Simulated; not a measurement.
# I6Cs2Te, a composed functional: a self-consistent calculation at fixed positions

Program: an electronic-structure code (development build), plane waves with its own PAW datasets. The cell is strained, with displaced atoms. It was generated, and needn't be a real material.

## Input

Lengths are in Å, energies in eV and positions fractional. Keys for the starting density, mixing and convergence are left out.

```yaml
crystal:
  lattice:
    - [0.122191, 5.876965, 5.721812]
    - [5.850357, 0.020216, 5.823787]
    - [6.061431, 6.190014, -0.190859]
  atoms:
    - { symbol: I, position: [0.789297, 0.238618, 0.225813] }
    - { symbol: I, position: [0.256622, 0.788661, 0.237435] }
    - { symbol: I, position: [0.220287, 0.757617, 0.75488] }
    - { symbol: I, position: [0.75866, 0.257568, 0.748187] }
    - { symbol: I, position: [0.274206, 0.238922, 0.737894] }
    - { symbol: I, position: [0.73754, 0.778075, 0.252503] }
    - { symbol: Cs, position: [0.268042, 0.263567, 0.252841] }
    - { symbol: Cs, position: [0.744783, 0.743981, 0.739222] }
    - { symbol: Te, position: [0.99635, 0.010121, 0.007745] }
kpoints:
  mp_grid: { grid: [2, 2, 2], shift: [0, 0, 0] }
magnetization:
  spin_polarized: false
scf:
  occupations: { method: fermi_dirac, width: 0.0219 }
hamiltonian:
  pseudopotentials: { kind: paw }
  xc:
    exchange: pbe
    correlation: pbe
    exx: { coeff: 0.387, omega: 0.17 }
basis:
  ecutwfc: 420
```

## Result

The hybrid ran on the mesh above. Its free energy and density were then corrected to a 3×3×3 mesh, by adding the change that a PBE run showed between the two meshes.

- Free energy: -63471.9820 eV per cell, -7052.4424 eV per atom (its zero depends on the PAW datasets)
- Valence electrons: 136
- k-points at the start of the run: 8
- Spin: not polarised

Electrons near each atom are the smooth valence density's integral over a sphere (radii in Å: I 1.40, Cs 1.40, Te 1.40). The spheres may overlap, only waves up to 11 Å⁻¹ are summed, and the values aren't ionic charges.

| Atom | Electrons |
|---|---|
| I 1 | 15.16 |
| I 2 | 15.09 |
| I 3 | 15.11 |
| I 4 | 15.08 |
| I 5 | 15.09 |
| I 6 | 15.10 |
| Cs 7 | 6.68 |
| Cs 8 | 6.68 |
| Te 9 | 13.83 |

Long-wave Fourier components of the smooth valence density, as the integral over the cell of the density times exp(-iG·r), in electrons:

| h k l | d, Å | Re | Im |
|---|---|---|---|
| 0 0 1 | 7.117 | 15.9 | -0.32 |
| 1 1 1 | 6.819 | 14.3 | -1.17 |
| 0 1 0 | 6.790 | 21.5 | -1.40 |
| 1 0 0 | 6.639 | 16.1 | 0.13 |
| 1 0 1 | 6.011 | 29.6 | 0.65 |
| 0 1 1 | 5.888 | 29.5 | -7.20 |
| 1 1 0 | 5.863 | 28.9 | -3.18 |
| 1 1 2 | 4.327 | -4.51 | -2.54 |
| 0 1 -1 | 4.303 | -3.45 | 5.10 |
| 1 0 -1 | 4.182 | -2.84 | 1.72 |
| 1 2 1 | 4.127 | -5.57 | -8.10 |
| 2 1 1 | 4.098 | -5.09 | 6.20 |
| 1 -1 0 | 4.094 | -3.89 | -0.21 |
| 1 0 2 | 3.723 | 10.1 | -0.89 |

This state isn't known to be the ground state.
